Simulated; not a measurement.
# ZrGaNi2, PBE: a self-consistent calculation at fixed positions

Program: an electronic-structure code (development build), plane waves with its own PAW datasets. The cell is strained, with displaced atoms. It was generated, and needn't be a real material.

## Input

Lengths are in Å, energies in eV and positions fractional. Keys for the starting density, mixing and convergence are left out.

```yaml
crystal:
  lattice:
    - [0.096963, 3.011879, 3.181445]
    - [3.204969, 0.080505, 3.197903]
    - [3.178804, 3.002171, 0.106671]
  atoms:
    - { symbol: Zr, position: [0.517459, 0.462617, 0.524066] }
    - { symbol: Ga, position: [0.930019, 0.950214, 0.120748] }
    - { symbol: Ni, position: [0.24455, 0.224063, 0.237177] }
    - { symbol: Ni, position: [0.70937, 0.771312, 0.792265] }
kpoints:
  mp_grid: { grid: [5, 5, 5], shift: [0.0, 0.5, 0.5] }
magnetization:
  spin_polarized: false
scf:
  occupations: { method: fermi_dirac }
  lower_state_search: "off"
hamiltonian:
  pseudopotentials: { kind: paw }
  xc: pbe
basis:
  ecutwfc: 420
```

## Result

- Free energy: -19647.9240 eV per cell, -4911.9810 eV per atom (its zero depends on the PAW datasets)
- Energy extrapolated to zero smearing: -19647.8814 eV per cell
- Valence electrons: 61
- k-points at the start of the run: 63
- Spin: not polarised

Electrons near each atom are the smooth valence density's integral over a sphere (radii in Å: Zr 1.40, Ga 1.40, Ni 1.38). The spheres may overlap, only waves up to 11 Å⁻¹ are summed, and the values aren't ionic charges.

| Atom | Electrons |
|---|---|
| Zr 1 | 10.24 |
| Ga 2 | 12.31 |
| Ni 3 | 17.84 |
| Ni 4 | 17.82 |

Long-wave Fourier components of the smooth valence density, as the integral over the cell of the density times exp(-iG·r), in electrons:

| h k l | d, Å | Re | Im |
|---|---|---|---|
| 1 1 1 | 3.663 | -3.45 | -0.29 |
| 0 1 0 | 3.535 | 6.91 | 1.47 |
| 1 0 0 | 3.517 | -1.24 | 4.51 |
| 0 0 1 | 3.502 | 5.26 | -6.19 |
| 0 1 1 | 3.141 | -11.7 | -1.44 |
| 1 1 0 | 3.134 | -14.5 | 2.75 |
| 1 0 1 | 2.965 | -12.8 | -5.79 |
| 1 2 1 | 2.263 | 32.6 | 4.85 |
| 2 1 1 | 2.186 | 32.2 | 7.28 |
| 1 1 2 | 2.181 | 29.7 | -6.27 |
| 1 0 -1 | 2.177 | 27.2 | 12.0 |
| 1 -1 0 | 2.133 | 31.6 | 2.50 |
| 0 1 -1 | 2.123 | 28.5 | 9.97 |
| 1 2 2 | 1.921 | 13.4 | -3.23 |

This state isn't known to be the ground state. Spin polarisation was switched off, and a magnetic state may lie much lower.
